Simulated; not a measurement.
# Se4CrNb, a composed functional: a self-consistent calculation at fixed positions

Program: an electronic-structure code (development build), plane waves with its own PAW datasets. The cell is a crystal's, with a point defect. It was generated, and needn't be a real material.

## Input

Lengths are in Å, energies in eV and positions fractional. Keys for the starting density, mixing and convergence are left out.

```yaml
crystal:
  lattice:
    - [0.004656, 3.532594, -0.00695]
    - [3.968282, -1.771951, 5.577616]
    - [3.079196, 0.015038, -5.603937]
  atoms:
    - { symbol: Se, position: [0.653269, 0.276539, 0.957064] }
    - { symbol: Se, position: [0.395476, 0.73023, 0.046782] }
    - { symbol: Cr, position: [0.994055, 0.994841, 0.009832] }
    - { symbol: Se, position: [0.884877, 0.812618, 0.561064] }
    - { symbol: Se, position: [0.097838, 0.213988, 0.451537] }
    - { symbol: Nb, position: [0.261286, 0.524614, 0.334798] }
kpoints:
  mp_grid: { grid: [5, 3, 3], shift: [0.0, 0.5, 0.5] }
magnetization:
  spin_polarized: false
scf:
  occupations: { method: fermi_dirac }
  lower_state_search: "off"
hamiltonian:
  pseudopotentials: { kind: paw }
  xc: { exchange: { rpbe: 0.67, pbe: 0.33 }, correlation: vwn5 }
total_charge: 1
basis:
  ecutwfc: 420
```

## Result

- Free energy: -30067.3637 eV per cell, -5011.2273 eV per atom (its zero depends on the PAW datasets)
- Energy extrapolated to zero smearing: -30067.2491 eV per cell
- Valence electrons: 90
- k-points at the start of the run: 23
- Spin: not polarised

Electrons near each atom are the smooth valence density's integral over a sphere (radii in Å: Se 1.40, Cr 1.40, Nb 1.40). The spheres may overlap, only waves up to 11 Å⁻¹ are summed, and the values aren't ionic charges.

| Atom | Electrons |
|---|---|
| Se 1 | 14.84 |
| Se 2 | 14.84 |
| Cr 3 | 12.99 |
| Se 4 | 15.05 |
| Se 5 | 14.84 |
| Nb 6 | 11.06 |

Long-wave Fourier components of the smooth valence density, as its integral over the cell times exp(-iG·r), in electrons:

| h k l | d, Å | Re | Im |
|---|---|---|---|
| 0 1 0 | 6.164 | 6.37 | 1.41 |
| 0 0 1 | 5.759 | 7.42 | -9.09 |
| 0 1 -1 | 5.591 | 5.25 | -8.37 |
| 0 1 1 | 3.515 | 3.99 | 7.26 |
| 0 2 -1 | 3.401 | 10.9 | 6.33 |
| 1 0 0 | 3.396 | 11.9 | -3.62 |
| 1 -1 0 | 3.396 | 14.3 | 12.1 |
| 0 1 -2 | 3.195 | -9.10 | 7.27 |
| 1 -1 1 | 3.098 | -5.51 | -3.63 |
| 1 0 -1 | 3.086 | -6.07 | 4.38 |
| 0 2 0 | 3.082 | -23.0 | 2.48 |
| 0 0 2 | 2.880 | 40.0 | 2.76 |
| 0 2 -2 | 2.795 | -30.1 | -0.45 |
| 1 0 1 | 2.788 | -33.5 | 5.91 |

This state isn't known to be the ground state.
